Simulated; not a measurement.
# P6CdPd, PBE: a self-consistent calculation at fixed positions

Program: an electronic-structure code (development build), plane waves with its own PAW datasets. The cell is a known structure type with other elements put in, then strained and with its atoms displaced. It was generated, and needn't be a real material.

## Input

Lengths are in Å, energies in eV and positions fractional. Keys for the starting density, mixing and convergence are left out.

```yaml
crystal:
  lattice:
    - [5.854102, -0.003841, 0.159596]
    - [-2.930377, 4.929343, -0.043088]
    - [-2.777465, 1.68442, 5.355196]
  atoms:
    - { symbol: P, position: [0.217185, 0.089428, 0.717037] }
    - { symbol: P, position: [0.885916, 0.39979, 0.747136] }
    - { symbol: P, position: [0.605513, 0.777534, 0.772949] }
    - { symbol: P, position: [0.743717, 0.933915, 0.202241] }
    - { symbol: P, position: [0.005722, 0.529646, 0.252809] }
    - { symbol: P, position: [0.387676, 0.262718, 0.23366] }
    - { symbol: Cd, position: [0.497897, 0.537834, 0.505228] }
    - { symbol: Pd, position: [0.996286, 0.015903, 0.027813] }
kpoints:
  mp_grid: { grid: [4, 4, 4], shift: [0.0, 0.5, 0.5] }
magnetization:
  spin_polarized: false
scf:
  occupations: { method: fermi_dirac }
  lower_state_search: "off"
hamiltonian:
  pseudopotentials: { kind: paw }
  xc: pbe
basis:
  ecutwfc: 420
```

## Result

- Free energy: -19752.5755 eV per cell, -2469.0719 eV per atom (its zero depends on the PAW datasets)
- Energy extrapolated to zero smearing: -19752.4858 eV per cell
- Valence electrons: 68
- k-points at the start of the run: 32
- Spin: not polarised

Electrons near each atom are the smooth valence density's integral over a sphere (radii in Å: P 1.39, Cd 1.40, Pd 1.40). The spheres may overlap, only waves up to 11 Å⁻¹ are summed, and the values aren't ionic charges.

| Atom | Electrons |
|---|---|
| P 1 | 4.19 |
| P 2 | 4.25 |
| P 3 | 4.37 |
| P 4 | 5.08 |
| P 5 | 4.06 |
| P 6 | 4.38 |
| Cd 7 | 19.32 |
| Pd 8 | 18.26 |

Long-wave Fourier components of the smooth valence density, as its integral over the cell times exp(-iG·r), in electrons:

| h k l | d, Å | Re | Im |
|---|---|---|---|
| 0 0 1 | 5.416 | -1.04 | -2.03 |
| 1 0 0 | 4.876 | -0.66 | 2.12 |
| 1 -1 -1 | 4.755 | -1.24 | 1.00 |
| 0 1 0 | 4.696 | -1.25 | 0.70 |
| 1 -1 0 | 4.357 | 30.6 | 6.22 |
| 0 1 1 | 4.241 | 28.6 | -6.24 |
| 1 0 -1 | 4.172 | 29.0 | 5.06 |
| 1 0 1 | 3.247 | 25.6 | -1.21 |
| 0 1 -1 | 3.112 | 26.1 | -2.02 |
| 1 -1 -2 | 3.101 | 23.6 | 10.5 |
| 2 -1 -1 | 2.924 | 19.3 | 6.73 |
| 1 -2 -1 | 2.866 | 17.6 | 10.5 |
| 1 1 0 | 2.861 | 18.8 | -4.68 |
| 1 -1 1 | 2.781 | -1.40 | -2.47 |

This state isn't known to be the ground state.
